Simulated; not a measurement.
# Ir4Sb4S4, PBE: a self-consistent calculation at fixed positions

Program: an electronic-structure code (development build), plane waves with its own PAW datasets. The cell is strained, with displaced atoms. It was generated, and needn't be a real material.

## Input

Lengths are in Å, energies in eV and positions fractional. Keys for the starting density, mixing and convergence are left out.

```yaml
crystal:
  lattice:
    - [5.979559, -0.202597, 0.045455]
    - [-0.202597, 6.255848, -0.11609]
    - [0.045455, -0.11609, 6.348678]
  atoms:
    - { symbol: Ir, position: [0.001308, 0.292179, 0.998727] }
    - { symbol: Ir, position: [0.999483, 0.711707, 0.524188] }
    - { symbol: Ir, position: [0.505088, 0.258832, 0.492043] }
    - { symbol: Ir, position: [0.512793, 0.752359, 0.99542] }
    - { symbol: Sb, position: [0.397668, 0.632415, 0.396349] }
    - { symbol: Sb, position: [0.640129, 0.399586, 0.888966] }
    - { symbol: Sb, position: [0.117038, 0.600149, 0.906834] }
    - { symbol: Sb, position: [0.843574, 0.350684, 0.34223] }
    - { symbol: S, position: [0.641067, 0.875795, 0.622735] }
    - { symbol: S, position: [0.411898, 0.168294, 0.127186] }
    - { symbol: S, position: [0.904503, 0.867179, 0.103223] }
    - { symbol: S, position: [0.100623, 0.129422, 0.621973] }
kpoints:
  mp_grid: { grid: [3, 3, 3], shift: [0.0, 0.5, 0.5] }
magnetization:
  spin_polarized: false
scf:
  occupations: { method: fermi_dirac }
  lower_state_search: "off"
hamiltonian:
  pseudopotentials: { kind: paw }
  xc: pbe
basis:
  ecutwfc: 420
```

## Result

- Free energy: -77286.1475 eV per cell, -6440.5123 eV per atom (its zero depends on the PAW datasets)
- Energy extrapolated to zero smearing: -77286.1430 eV per cell
- Valence electrons: 152
- k-points at the start of the run: 14
- Spin: not polarised

Electrons near each atom are the smooth valence density's integral over a sphere (radii in Å: Ir 1.40, Sb 1.40, S 1.32). The spheres may overlap, only waves up to 11 Å⁻¹ are summed, and the values aren't ionic charges.

| Atom | Electrons |
|---|---|
| Ir 1 | 16.66 |
| Ir 2 | 15.96 |
| Ir 3 | 16.23 |
| Ir 4 | 16.04 |
| Sb 5 | 13.25 |
| Sb 6 | 13.46 |
| Sb 7 | 13.89 |
| Sb 8 | 13.61 |
| S 9 | 5.33 |
| S 10 | 5.35 |
| S 11 | 5.31 |
| S 12 | 5.20 |

Long-wave Fourier components of the smooth valence density, as its integral over the cell times exp(-iG·r), in electrons:

| h k l | d, Å | Re | Im |
|---|---|---|---|
| 0 0 1 | 6.345 | 3.74 | -0.76 |
| 0 1 0 | 6.242 | -32.7 | -1.47 |
| 1 0 0 | 5.970 | -0.93 | 6.85 |
| 0 1 -1 | 4.532 | 0.65 | 0.10 |
| 1 -1 0 | 4.463 | -17.8 | 0.33 |
| 1 0 1 | 4.376 | 6.79 | 4.43 |
| 0 1 1 | 4.372 | -10.2 | -0.51 |
| 1 0 -1 | 4.320 | 3.39 | -2.63 |
| 1 1 0 | 4.179 | 10.3 | -2.01 |
| 1 -1 1 | 3.713 | 3.93 | 28.5 |
| 1 -1 -1 | 3.591 | -9.55 | 22.6 |
| 1 1 -1 | 3.515 | 2.32 | -21.7 |
| 1 1 1 | 3.466 | -14.2 | -30.1 |
| 0 0 2 | 3.172 | 46.4 | 22.4 |

This state isn't known to be the ground state.
